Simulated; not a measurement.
# Nb2O6Na2, a composed functional: a self-consistent calculation at fixed positions

Program: an electronic-structure code (development build), plane waves with its own PAW datasets. The cell is a known structure type with other elements put in, at an estimated volume. It was generated, and needn't be a real material.

## Input

Lengths are in Å, energies in eV and positions fractional. Keys for the starting density, mixing and convergence are left out.

```yaml
crystal:
  lattice:
    - [2.69378324, 4.66576129, 0.0]
    - [-2.69378324, 4.66576129, 0.0]
    - [0.0, -3.11050819, 4.83652792]
  atoms:
    - { symbol: Nb, position: [0.9677, 0.9677, 0.9031] }
    - { symbol: Nb, position: [0.4677, 0.4677, 0.4031] }
    - { symbol: O, position: [0.8566, 0.6087, 0.7129] }
    - { symbol: O, position: [0.2476, 0.8566, 0.7129] }
    - { symbol: O, position: [0.6087, 0.2476, 0.7129] }
    - { symbol: O, position: [0.7476, 0.1087, 0.2129] }
    - { symbol: O, position: [0.1087, 0.3566, 0.2129] }
    - { symbol: O, position: [0.3566, 0.7476, 0.2129] }
    - { symbol: Na, position: [0.688, 0.688, 0.064] }
    - { symbol: Na, position: [0.188, 0.188, 0.564] }
kpoints:
  mp_grid: { grid: [4, 4, 4], shift: [0.0, 0.0, 0.5] }
magnetization:
  spin_polarized: false
scf:
  occupations: { method: fermi_dirac, width: 0.1027 }
  lower_state_search: "off"
hamiltonian:
  pseudopotentials: { kind: paw }
  xc:
    exchange: { pbe: { weight: 1.0, kappa: 0.734, mu: 0.1137 } }
    correlation: pbesol
basis:
  ecutwfc: 420
```

## Result

- Free energy: -15292.9812 eV per cell, -1529.2981 eV per atom (its zero depends on the PAW datasets)
- Energy extrapolated to zero smearing: -15292.9812 eV per cell
- Valence electrons: 80
- k-points at the start of the run: 10
- Spin: not polarised

Electrons near each atom are the smooth valence density's integral over a sphere (radii in Å: Nb 1.40, O 0.95, Na 1.40). The spheres may overlap, only waves up to 11 Å⁻¹ are summed, and the values aren't ionic charges.

| Atom | Electrons |
|---|---|
| Nb 1 | 11.57 |
| Nb 2 | 11.57 |
| O 3 | 5.67 |
| O 4 | 5.67 |
| O 5 | 5.67 |
| O 6 | 5.67 |
| O 7 | 5.67 |
| O 8 | 5.67 |
| Na 9 | 8.77 |
| Na 10 | 8.77 |

Long-wave Fourier components of the smooth valence density, as its integral over the cell times exp(-iG·r), in electrons:

| h k l | d, Å | Re | Im |
|---|---|---|---|
| 1 1 0 | 3.924 | 9.27 | -4.14 |
| 0 1 -1 | 3.924 | 9.27 | 4.14 |
| 1 0 -1 | 3.924 | 9.27 | 4.14 |
| 1 1 -2 | 2.864 | 5.44 | -20.2 |
| 0 1 1 | 2.864 | 5.44 | 20.2 |
| 1 0 1 | 2.864 | 5.44 | 20.2 |
| 1 2 -1 | 2.694 | 12.7 | 0.00 |
| 1 -1 0 | 2.694 | 12.7 | 0.00 |
| 2 1 -1 | 2.694 | 12.7 | 0.00 |
| 0 0 2 | 2.418 | -8.38 | -9.23 |
| 1 2 0 | 2.353 | 17.1 | 4.01 |
| 1 2 -2 | 2.353 | -17.1 | 4.01 |
| 1 -1 1 | 2.353 | 17.1 | 4.01 |
| 1 -1 -1 | 2.353 | -17.1 | 4.01 |

This state isn't known to be the ground state.
